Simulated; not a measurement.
# Ce2V2O8, PBE +U: a self-consistent calculation at fixed positions

Program: an electronic-structure code (development build), plane waves with its own PAW datasets. The cell is a known structure type with other elements put in, then strained and with its atoms displaced. It was generated, and needn't be a real material.

## Input

Lengths are in Å, energies in eV and positions fractional. Keys for the starting density, mixing and convergence are left out.

```yaml
crystal:
  lattice:
    - [3.729934, 5.37313, -0.0002]
    - [3.749599, -5.385652, -0.033401]
    - [3.473747, -0.017209, -3.764551]
  atoms:
    - { symbol: Ce, position: [0.635993, 0.370605, 0.755783] }
    - { symbol: Ce, position: [0.368721, 0.618207, 0.249831] }
    - { symbol: V, position: [0.13129, 0.908103, 0.71641] }
    - { symbol: V, position: [0.895666, 0.101972, 0.267947] }
    - { symbol: O, position: [0.758338, 0.784392, 0.714194] }
    - { symbol: O, position: [0.190738, 0.273494, 0.80292] }
    - { symbol: O, position: [0.303081, 0.223341, 0.254172] }
    - { symbol: O, position: [0.791065, 0.692378, 0.226844] }
    - { symbol: O, position: [0.318305, 0.942983, 0.861569] }
    - { symbol: O, position: [0.0578, 0.648035, 0.6786] }
    - { symbol: O, position: [0.606976, 0.046498, 0.210571] }
    - { symbol: O, position: [0.937647, 0.354364, 0.348796] }
kpoints:
  mp_grid: { grid: [4, 4, 5], shift: [0.5, 0.5, 0.0] }
magnetization:
  spin_polarized: false
scf:
  occupations: { method: fermi_dirac, width: 0.1111 }
hamiltonian:
  pseudopotentials: { kind: paw }
  xc: pbe
  hubbard:
    projectors: all-electron-ortho-atomic
    sites:
      - { species: Ce, l: f, u: 7.1, j: 0.66 }
      - { species: V, l: d, u: 5.82, j: 0.44 }
total_charge: -1
basis:
  ecutwfc: 420
```

## Result

- Free energy: -23500.2314 eV per cell, -1958.3526 eV per atom (its zero depends on the PAW datasets)
- Energy extrapolated to zero smearing: -23500.0848 eV per cell
- Valence electrons: 99
- k-points at the start of the run: 40
- Spin: not polarised

Electrons near each atom are the smooth valence density's integral over a sphere (radii in Å: Ce 1.40, V 1.40, O 0.95). The spheres may overlap, only waves up to 11 Å⁻¹ are summed, and the values aren't ionic charges.

| Atom | Electrons |
|---|---|
| Ce 1 | 9.46 |
| Ce 2 | 9.29 |
| V 3 | 13.88 |
| V 4 | 13.04 |
| O 5 | 5.75 |
| O 6 | 5.75 |
| O 7 | 5.81 |
| O 8 | 5.71 |
| O 9 | 5.82 |
| O 10 | 5.77 |
| O 11 | 5.69 |
| O 12 | 5.76 |

Eigenvalues of the Hubbard occupation matrices (for one spin):

- Ce 1 4f: 0.02 0.03 0.04 0.04 0.05 0.06 0.12
- Ce 2 4f: 0.01 0.01 0.02 0.02 0.02 0.03 0.29
- V 3 3d: 0.20 0.24 0.32 0.33 0.52
- V 4 3d: 0.14 0.16 0.23 0.25 0.87

Long-wave Fourier components of the smooth valence density, as its integral over the cell times exp(-iG·r), in electrons:

| h k l | d, Å | Re | Im |
|---|---|---|---|
| 1 -1 0 | 5.379 | 5.07 | -4.46 |
| 1 0 0 | 4.882 | 10.5 | -1.95 |
| 0 1 0 | 4.876 | 9.07 | -0.94 |
| 0 1 1 | 4.637 | -7.67 | -0.76 |
| 1 0 1 | 4.612 | 3.14 | 0.69 |
| 0 0 1 | 3.749 | -2.31 | -1.33 |
| 1 1 1 | 3.732 | -0.69 | 0.66 |
| 1 -1 -1 | 3.084 | -24.8 | -1.61 |
| 0 2 1 | 3.072 | -26.9 | -1.90 |
| 1 -1 1 | 3.067 | 26.8 | -0.52 |
| 2 0 1 | 3.061 | 25.5 | -5.70 |
| 2 -1 0 | 3.002 | -6.16 | 2.20 |
| 1 -2 0 | 2.998 | -9.44 | -1.50 |
| 1 -2 -1 | 2.947 | -9.68 | 0.82 |

This state isn't known to be the ground state.
